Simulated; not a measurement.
# Zr2Si2O8, a composed functional: a self-consistent calculation at fixed positions

Program: an electronic-structure code (development build), plane waves with its own PAW datasets. The cell matches entry 9000684 of the Crystallography Open Database, at 0.975 times its volume per atom.

## Input

Lengths are in Å, energies in eV and positions fractional. Keys for the starting density, mixing and convergence are left out.

```yaml
crystal:
  lattice:
    - [-3.27433138, 3.27433138, 2.96465763]
    - [3.27433138, -3.27433138, 2.96465763]
    - [3.27433138, 3.27433138, -2.96465763]
  atoms:
    - { symbol: Zr, position: [0.875, 0.125, 0.75] }
    - { symbol: Zr, position: [0.125, 0.875, 0.25] }
    - { symbol: Si, position: [0.625, 0.375, 0.25] }
    - { symbol: Si, position: [0.375, 0.625, 0.75] }
    - { symbol: O, position: [0.2611, 0.1951, 0.066] }
    - { symbol: O, position: [0.1951, 0.6291, 0.934] }
    - { symbol: O, position: [0.6291, 0.1951, 0.434] }
    - { symbol: O, position: [0.1951, 0.2611, 0.566] }
    - { symbol: O, position: [0.7389, 0.8049, 0.934] }
    - { symbol: O, position: [0.8049, 0.7389, 0.434] }
    - { symbol: O, position: [0.3709, 0.8049, 0.566] }
    - { symbol: O, position: [0.8049, 0.3709, 0.066] }
kpoints:
  mp_grid: { grid: [4, 4, 4], shift: [0.5, 0.5, 0.5] }
magnetization:
  spin_polarized: false
scf:
  occupations: { method: fermi_dirac }
  lower_state_search: "off"
hamiltonian:
  pseudopotentials: { kind: paw }
  xc:
    exchange: { pbe: { weight: 1.0, kappa: 0.95, mu: 0.1045 } }
    correlation: lda
basis:
  ecutwfc: 420
```

## Result

- Free energy: -14111.9873 eV per cell, -1175.9989 eV per atom (its zero depends on the PAW datasets)
- Energy extrapolated to zero smearing: -14111.9873 eV per cell
- Valence electrons: 80
- k-points at the start of the run: 11
- Spin: not polarised

Electrons near each atom are the smooth valence density's integral over a sphere (radii in Å: Zr 1.40, Si 1.40, O 0.95). The spheres may overlap, only waves up to 11 Å⁻¹ are summed, and the values aren't ionic charges.

| Atom | Electrons |
|---|---|
| Zr 1 | 10.27 |
| Zr 2 | 10.27 |
| Si 3 | 7.65 |
| Si 4 | 7.65 |
| O 5 | 5.93 |
| O 6 | 5.93 |
| O 7 | 5.93 |
| O 8 | 5.93 |
| O 9 | 5.93 |
| O 10 | 5.93 |
| O 11 | 5.93 |
| O 12 | 5.93 |

Long-wave Fourier components of the smooth valence density, as its integral over the cell times exp(-iG·r), in electrons:

| h k l | d, Å | Re | Im |
|---|---|---|---|
| 0 1 0 | 4.395 | 7.80 | 0.00 |
| 0 1 -1 | 4.395 | -7.80 | 0.00 |
| 1 0 0 | 4.395 | 7.80 | 0.00 |
| 1 0 -1 | 4.395 | 7.80 | 0.00 |
| 1 -1 -1 | 3.274 | 21.2 | 0.00 |
| 1 -1 1 | 3.274 | -21.2 | 0.00 |
| 0 1 1 | 2.626 | -3.90 | 0.00 |
| 0 1 -2 | 2.626 | 3.90 | 0.00 |
| 1 0 1 | 2.626 | 3.90 | 0.00 |
| 1 0 -2 | 2.626 | 3.90 | 0.00 |
| 1 -2 0 | 2.626 | 3.90 | 0.00 |
| 1 -2 1 | 2.626 | 3.90 | 0.00 |
| 2 -1 0 | 2.626 | 3.90 | 0.00 |
| 2 -1 -1 | 2.626 | -3.90 | 0.00 |

This state isn't known to be the ground state.
